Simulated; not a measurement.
# Al6Si2, HSE06: a self-consistent calculation at fixed positions

Program: an electronic-structure code (development build), plane waves with its own PAW datasets. The cell is a known structure type with other elements put in, at an estimated volume. It was generated, and needn't be a real material.

## Input

Lengths are in Å, energies in eV and positions fractional. Keys for the starting density, mixing and convergence are left out.

```yaml
crystal:
  lattice:
    - [0.0, 4.00534, 0.0]
    - [4.00534, 0.0, 0.0]
    - [2.00267, 2.00267, -8.654551]
  atoms:
    - { symbol: Al, position: [0.5, 0.0, 0.0] }
    - { symbol: Al, position: [0.0, 0.5, 0.0] }
    - { symbol: Al, position: [0.75, 0.25, 0.5] }
    - { symbol: Al, position: [0.25, 0.75, 0.5] }
    - { symbol: Al, position: [0.37498, 0.37498, 0.25004] }
    - { symbol: Al, position: [0.62502, 0.62502, 0.74996] }
    - { symbol: Si, position: [0.11886, 0.11886, 0.76228] }
    - { symbol: Si, position: [0.88114, 0.88114, 0.23772] }
kpoints:
  mp_grid: { grid: [3, 3, 1], shift: [0, 0, 0] }
magnetization:
  spin_polarized: false
scf:
  occupations: { method: gaussian, width: 0.0104 }
hamiltonian:
  pseudopotentials: { kind: paw }
  xc: hse06
basis:
  ecutwfc: 420
```

## Result

The hybrid ran on the mesh above. Its free energy and density were then corrected to a 5×5×2 mesh, by adding the change that a PBE run showed between the two meshes.

- Free energy: -4498.4797 eV per cell, -562.3100 eV per atom (its zero depends on the PAW datasets)
- Valence electrons: 26
- k-points at the start of the run: 4
- Spin: not polarised

Electrons near each atom are the smooth valence density's integral over a sphere (radii in Å: Al 1.40, Si 1.40). The spheres may overlap, only waves up to 11 Å⁻¹ are summed, and the values aren't ionic charges.

| Atom | Electrons |
|---|---|
| Al 1 | 2.04 |
| Al 2 | 2.04 |
| Al 3 | 1.98 |
| Al 4 | 1.98 |
| Al 5 | 1.99 |
| Al 6 | 1.99 |
| Si 7 | 3.15 |
| Si 8 | 3.15 |

Long-wave Fourier components of the smooth valence density, as its integral over the cell times exp(-iG·r), in electrons:

| h k l | d, Å | Re | Im |
|---|---|---|---|
| 0 0 1 | 8.655 | 0.53 | 0.00 |
| 0 0 2 | 4.327 | -1.55 | 0.00 |
| 0 1 0 | 3.902 | 1.19 | 0.00 |
| 0 1 1 | 3.902 | 1.16 | 0.00 |
| 1 0 0 | 3.902 | 1.19 | 0.00 |
| 1 0 1 | 3.902 | 1.16 | 0.00 |
| 0 1 2 | 3.290 | -0.71 | 0.00 |
| 0 1 -1 | 3.290 | -0.70 | 0.00 |
| 1 0 2 | 3.290 | -0.71 | 0.00 |
| 1 0 -1 | 3.290 | -0.70 | 0.00 |
| 0 0 3 | 2.885 | -0.44 | 0.00 |
| 1 1 1 | 2.832 | 1.03 | 0.00 |
| 1 -1 0 | 2.832 | 1.05 | 0.00 |
| 1 1 0 | 2.692 | 0.09 | 0.00 |

This state isn't known to be the ground state.
